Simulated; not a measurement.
# Nb3CsO10Sr2, a composed functional: a self-consistent calculation at fixed positions

Program: an electronic-structure code (development build), plane waves with its own PAW datasets. The cell is strained, with displaced atoms. It was generated, and needn't be a real material.

## Input

Lengths are in Å, energies in eV and positions fractional. Keys for the starting density, mixing and convergence are left out.

```yaml
crystal:
  lattice:
    - [3.82720099, 0.00012245, -0.00367375]
    - [0.00012245, 3.82907218, -0.00241507]
    - [-0.01449118, -0.0095263, 15.13781386]
  atoms:
    - { symbol: Nb, position: [0.99928746, 0.00077674, 0.28169861] }
    - { symbol: Nb, position: [0.00428509, 0.99812575, 0.7173468] }
    - { symbol: Cs, position: [0.50376458, 0.51338367, 0.50226386] }
    - { symbol: Nb, position: [0.9983357, 0.00074091, 0.99817178] }
    - { symbol: O, position: [0.99786868, 0.99322162, 0.13011451] }
    - { symbol: O, position: [0.00868634, 0.00253945, 0.87348284] }
    - { symbol: O, position: [0.99238885, 0.49209814, 0.99796919] }
    - { symbol: O, position: [0.49651982, 0.99370191, 0.99876224] }
    - { symbol: Sr, position: [0.49376152, 0.50522347, 0.14574847] }
    - { symbol: Sr, position: [0.51363634, 0.49456718, 0.85085689] }
    - { symbol: O, position: [0.00213698, 0.9884598, 0.39205751] }
    - { symbol: O, position: [0.99378487, 0.00291776, 0.60920645] }
    - { symbol: O, position: [0.00385357, 0.48451321, 0.25749498] }
    - { symbol: O, position: [0.51396272, 0.99154843, 0.25674758] }
    - { symbol: O, position: [0.98865729, 0.50659129, 0.74315538] }
    - { symbol: O, position: [0.50969541, 0.99793724, 0.74075003] }
kpoints:
  mp_grid: { grid: [5, 5, 2], shift: [0.0, 0.0, 0.5] }
magnetization:
  spin_polarized: false
scf:
  occupations: { method: fermi_dirac }
  lower_state_search: "off"
hamiltonian:
  pseudopotentials: { kind: paw }
  xc: { exchange: { slater: 0.57, b88: 0.43 }, correlation: pbesol }
basis:
  ecutwfc: 420
```

## Result

- Free energy: -31543.1921 eV per cell, -1971.4495 eV per atom (its zero depends on the PAW datasets)
- Energy extrapolated to zero smearing: -31543.1920 eV per cell
- Valence electrons: 128
- k-points at the start of the run: 25
- Spin: not polarised

Electrons near each atom are the smooth valence density's integral over a sphere (radii in Å: Nb 1.40, Cs 1.40, O 0.95, Sr 1.40). The spheres may overlap, only waves up to 11 Å⁻¹ are summed, and the values aren't ionic charges.

| Atom | Electrons |
|---|---|
| Nb 1 | 12.96 |
| Nb 2 | 13.06 |
| Cs 3 | 6.67 |
| Nb 4 | 12.72 |
| O 5 | 5.70 |
| O 6 | 5.74 |
| O 7 | 5.83 |
| O 8 | 5.83 |
| Sr 9 | 8.13 |
| Sr 10 | 8.14 |
| O 11 | 5.83 |
| O 12 | 5.88 |
| O 13 | 5.81 |
| O 14 | 5.81 |
| O 15 | 5.81 |
| O 16 | 5.82 |

Long-wave Fourier components of the smooth valence density, as its integral over the cell times exp(-iG·r), in electrons:

| h k l | d, Å | Re | Im |
|---|---|---|---|
| 0 0 1 | 15.138 | 20.3 | 0.40 |
| 0 0 2 | 7.569 | -16.6 | -0.07 |
| 0 0 3 | 5.046 | 12.5 | 0.82 |
| 0 1 0 | 3.829 | 29.0 | 0.79 |
| 1 0 0 | 3.827 | 29.0 | 1.35 |
| 0 0 4 | 3.784 | 24.5 | 1.10 |
| 0 1 -1 | 3.713 | 1.05 | -0.44 |
| 1 0 -1 | 3.712 | 1.94 | 0.11 |
| 0 1 1 | 3.711 | 1.40 | -0.73 |
| 1 0 1 | 3.709 | 0.73 | -0.09 |
| 0 1 -2 | 3.418 | -5.80 | 0.17 |
| 1 0 -2 | 3.418 | -5.41 | -1.09 |
| 0 1 2 | 3.415 | -5.17 | 0.20 |
| 1 0 2 | 3.413 | -5.63 | -0.05 |

This state isn't known to be the ground state.
